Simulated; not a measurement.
# NiSb, PBE: a self-consistent calculation at fixed positions

Program: an electronic-structure code (development build), plane waves with its own PAW datasets. The cell is a known structure type with other elements put in, then strained and with its atoms displaced. It was generated, and needn't be a real material.

## Input

Lengths are in Å, energies in eV and positions fractional. Keys for the starting density, mixing and convergence are left out.

```yaml
crystal:
  lattice:
    - [-0.00579, 2.542351, 2.592169]
    - [2.647735, -0.041675, 2.628054]
    - [2.653636, 2.584137, -0.047576]
  atoms:
    - { symbol: Ni, position: [0.996682, 0.045081, 0.972053] }
    - { symbol: Sb, position: [0.521541, 0.448377, 0.521153] }
kpoints:
  mp_grid: { grid: [6, 6, 6], shift: [0.0, 0.5, 0.5] }
magnetization:
  spin_polarized: false
scf:
  occupations: { method: fermi_dirac }
  lower_state_search: "off"
hamiltonian:
  pseudopotentials: { kind: paw }
  xc: pbe
basis:
  ecutwfc: 420
```

## Result

- Free energy: -12323.9999 eV per cell, -6161.9999 eV per atom (its zero depends on the PAW datasets)
- Energy extrapolated to zero smearing: -12323.9779 eV per cell
- Valence electrons: 33
- k-points at the start of the run: 108
- Spin: not polarised

Electrons near each atom are the smooth valence density's integral over a sphere (radii in Å: Ni 1.38, Sb 1.40). The spheres may overlap, only waves up to 11 Å⁻¹ are summed, and the values aren't ionic charges.

| Atom | Electrons |
|---|---|
| Ni 1 | 17.84 |
| Sb 2 | 13.24 |

Long-wave Fourier components of the smooth valence density, as its integral over the cell times exp(-iG·r), in electrons:

| h k l | d, Å | Re | Im |
|---|---|---|---|
| 0 0 1 | 3.066 | 4.63 | 3.64 |
| 0 1 0 | 3.057 | 4.67 | -6.77 |
| 1 0 0 | 3.001 | 4.86 | 1.50 |
| 1 1 1 | 2.992 | 4.75 | -1.69 |
| 0 1 1 | 2.654 | 20.5 | 0.11 |
| 1 1 0 | 2.633 | 20.0 | -1.86 |
| 1 0 1 | 2.583 | 19.7 | 0.45 |
| 0 1 -1 | 1.874 | 13.7 | -2.03 |
| 1 0 -1 | 1.873 | 15.2 | -1.54 |
| 1 2 1 | 1.865 | 14.2 | -1.59 |
| 1 -1 0 | 1.851 | 14.1 | 0.59 |
| 1 1 2 | 1.851 | 15.1 | 0.47 |
| 2 1 1 | 1.815 | 14.8 | -1.04 |
| 1 1 -1 | 1.602 | 3.54 | -4.96 |

This state isn't known to be the ground state.
